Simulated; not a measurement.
# Be2Cr4Se8, LDA: a self-consistent calculation at fixed positions

Program: an electronic-structure code (development build), plane waves with its own PAW datasets. The cell is a known structure type with other elements put in, at an estimated volume. It was generated, and needn't be a real material.

## Input

Lengths are in Å, energies in eV and positions fractional. Keys for the starting density, mixing and convergence are left out.

```yaml
crystal:
  lattice:
    - [0.0, 5.218517, 5.218517]
    - [5.218517, 0.0, 5.218517]
    - [5.218517, 5.218517, 0.0]
  atoms:
    - { symbol: Be, position: [0.0, 0.0, 0.0] }
    - { symbol: Be, position: [0.25, 0.25, 0.25] }
    - { symbol: Cr, position: [0.625, 0.625, 0.625] }
    - { symbol: Cr, position: [0.125, 0.625, 0.625] }
    - { symbol: Cr, position: [0.625, 0.625, 0.125] }
    - { symbol: Cr, position: [0.625, 0.125, 0.625] }
    - { symbol: Se, position: [0.385, 0.385, 0.385] }
    - { symbol: Se, position: [0.405, 0.865, 0.865] }
    - { symbol: Se, position: [0.385, 0.385, 0.845] }
    - { symbol: Se, position: [0.865, 0.405, 0.865] }
    - { symbol: Se, position: [0.845, 0.385, 0.385] }
    - { symbol: Se, position: [0.865, 0.865, 0.865] }
    - { symbol: Se, position: [0.385, 0.845, 0.385] }
    - { symbol: Se, position: [0.865, 0.865, 0.405] }
kpoints:
  mp_grid: { grid: [3, 3, 3], shift: [0.0, 0.0, 0.0] }
magnetization:
  spin_polarized: false
scf:
  occupations: { method: tetrahedron }
  lower_state_search: "off"
hamiltonian:
  pseudopotentials: { kind: paw }
  xc: lda
basis:
  ecutwfc: 420
```

## Result

- Free energy: -56536.0908 eV per cell, -4038.2922 eV per atom (its zero depends on the PAW datasets)
- Valence electrons: 188
- k-points at the start of the run: 4
- Spin: not polarised

Electrons near each atom are the smooth valence density's integral over a sphere (radii in Å: Be 1.31, Cr 1.40, Se 1.40). The spheres may overlap, only waves up to 11 Å⁻¹ are summed, and the values aren't ionic charges.

| Atom | Electrons |
|---|---|
| Be 1 | 1.53 |
| Be 2 | 1.53 |
| Cr 3 | 13.38 |
| Cr 4 | 13.38 |
| Cr 5 | 13.38 |
| Cr 6 | 13.38 |
| Se 7 | 15.09 |
| Se 8 | 15.09 |
| Se 9 | 15.09 |
| Se 10 | 15.09 |
| Se 11 | 15.09 |
| Se 12 | 15.09 |
| Se 13 | 15.09 |
| Se 14 | 15.09 |

Long-wave Fourier components of the smooth valence density, as its integral over the cell times exp(-iG·r), in electrons:

| h k l | d, Å | Re | Im |
|---|---|---|---|
| 0 0 1 | 6.026 | -23.8 | 23.8 |
| 0 1 0 | 6.026 | -23.8 | 23.8 |
| 1 0 0 | 6.026 | -23.8 | 23.8 |
| 1 1 1 | 6.026 | -23.8 | -23.8 |
| 0 1 -1 | 3.690 | 2.90 | 0.00 |
| 1 0 -1 | 3.690 | 2.90 | 0.00 |
| 1 1 2 | 3.690 | 2.90 | 0.00 |
| 1 2 1 | 3.690 | 2.90 | 0.00 |
| 1 -1 0 | 3.690 | 2.90 | 0.00 |
| 2 1 1 | 3.690 | 2.90 | 0.00 |
| 0 1 2 | 3.147 | 12.1 | 12.1 |
| 0 2 1 | 3.147 | 12.1 | 12.1 |
| 1 0 2 | 3.147 | 12.1 | 12.1 |
| 1 1 -1 | 3.147 | 12.1 | -12.1 |

This state isn't known to be the ground state.
